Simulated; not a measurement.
# CdTe, PBE: a self-consistent calculation at fixed positions

Program: an electronic-structure code (development build), plane waves with its own PAW datasets. The cell matches entry 1010536 of the Crystallography Open Database, at 1.047 times its volume per atom.

## Input

Lengths are in Å, energies in eV and positions fractional. Keys for the starting density, mixing and convergence are left out.

```yaml
crystal:
  lattice:
    - [0.0, 3.254148, 3.254148]
    - [3.254148, 0.0, 3.254148]
    - [3.254148, 3.254148, 0.0]
  atoms:
    - { symbol: Cd, position: [0.0, 0.0, 0.0] }
    - { symbol: Te, position: [0.5, 0.5, 0.5] }
kpoints:
  mp_grid: { grid: [5, 5, 5], shift: [0.0, 0.0, 0.0] }
magnetization:
  spin_polarized: false
scf:
  occupations: { method: fermi_dirac }
  lower_state_search: "off"
hamiltonian:
  pseudopotentials: { kind: paw }
  xc: pbe
basis:
  ecutwfc: 420
```

## Result

- Free energy: -15234.7600 eV per cell, -7617.3800 eV per atom (its zero depends on the PAW datasets)
- Energy extrapolated to zero smearing: -15234.7414 eV per cell
- Valence electrons: 36
- k-points at the start of the run: 10
- Spin: not polarised

Electrons near each atom are the smooth valence density's integral over a sphere (radii in Å: Cd 1.40, Te 1.40). The spheres may overlap, only waves up to 11 Å⁻¹ are summed, and the values aren't ionic charges.

| Atom | Electrons |
|---|---|
| Cd 1 | 18.47 |
| Te 2 | 14.01 |

Long-wave Fourier components of the smooth valence density, as its integral over the cell times exp(-iG·r), in electrons:

| h k l | d, Å | Re | Im |
|---|---|---|---|
| 0 1 0 | 3.758 | 4.09 | 0.00 |
| 1 0 0 | 3.758 | 4.09 | 0.00 |
| 0 0 1 | 3.758 | 4.09 | 0.00 |
| 1 1 1 | 3.758 | 4.09 | 0.00 |
| 0 1 1 | 3.254 | 24.1 | 0.00 |
| 1 0 1 | 3.254 | 24.1 | 0.00 |
| 1 1 0 | 3.254 | 24.1 | 0.00 |
| 1 -1 0 | 2.301 | 17.9 | 0.00 |
| 0 1 -1 | 2.301 | 17.9 | 0.00 |
| 1 0 -1 | 2.301 | 17.9 | 0.00 |
| 1 1 2 | 2.301 | 17.9 | 0.00 |
| 1 2 1 | 2.301 | 17.9 | 0.00 |
| 2 1 1 | 2.301 | 17.9 | 0.00 |
| 0 2 1 | 1.962 | 3.27 | 0.00 |

This state isn't known to be the ground state.
